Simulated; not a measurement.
# MnAu2, a composed functional: a self-consistent calculation at fixed positions

Program: an electronic-structure code (development build), plane waves with its own PAW datasets. The cell matches entry 2310083 of the Crystallography Open Database, at 1.049 times its volume per atom.

## Input

Lengths are in Å, energies in eV and positions fractional. Keys for the starting density, mixing and convergence are left out.

```yaml
crystal:
  lattice:
    - [0.0, 3.416753, 0.0]
    - [3.416753, 0.0, 0.0]
    - [1.708376, 1.708376, -4.364665]
  atoms:
    - { symbol: Mn, position: [0.0, 0.0, 0.0] }
    - { symbol: Au, position: [0.35, 0.35, 0.3] }
    - { symbol: Au, position: [0.65, 0.65, 0.7] }
kpoints:
  mp_grid: { grid: [3, 3, 3], shift: [0, 0, 0] }
magnetization:
  spin_polarized: false
scf:
  occupations: { method: fermi_dirac }
hamiltonian:
  pseudopotentials: { kind: paw }
  xc:
    exchange: pbe
    correlation: pbe
    exx: { coeff: 0.297, omega: 0.109 }
basis:
  ecutwfc: 420
```

## Result

The hybrid ran on the mesh above. Its free energy and density were then corrected to a 6×6×4 mesh, by adding the change that a PBE run showed between the two meshes.

- Free energy: -30199.8998 eV per cell, -10066.6333 eV per atom (its zero depends on the PAW datasets)
- Valence electrons: 53
- k-points at the start of the run: 6
- Spin: not polarised

Electrons near each atom are the smooth valence density's integral over a sphere (radii in Å: Mn 1.40, Au 1.40). The spheres may overlap, only waves up to 11 Å⁻¹ are summed, and the values aren't ionic charges.

| Atom | Electrons |
|---|---|
| Mn 1 | 14.23 |
| Au 2 | 17.92 |
| Au 3 | 17.92 |

Long-wave Fourier components of the smooth valence density, as its integral over the cell times exp(-iG·r), in electrons:

| h k l | d, Å | Re | Im |
|---|---|---|---|
| 0 0 1 | 4.365 | 3.21 | 0.00 |
| 0 1 0 | 3.182 | -3.76 | 0.00 |
| 0 1 1 | 3.182 | -3.76 | 0.00 |
| 1 0 0 | 3.182 | -3.76 | 0.00 |
| 1 0 1 | 3.182 | -3.76 | 0.00 |
| 1 1 1 | 2.416 | 27.5 | 0.00 |
| 1 -1 0 | 2.416 | 27.4 | 0.00 |
| 0 1 -1 | 2.215 | 24.1 | 0.00 |
| 0 1 2 | 2.215 | 24.1 | 0.00 |
| 1 0 2 | 2.215 | 24.1 | 0.00 |
| 1 0 -1 | 2.215 | 24.1 | 0.00 |
| 0 0 2 | 2.182 | -5.00 | 0.00 |
| 1 1 0 | 2.114 | 3.17 | 0.00 |
| 1 1 2 | 2.114 | 3.17 | 0.00 |

A later search on this cell and these settings reached a state 35 meV per atom lower, so the state above isn't the ground state.
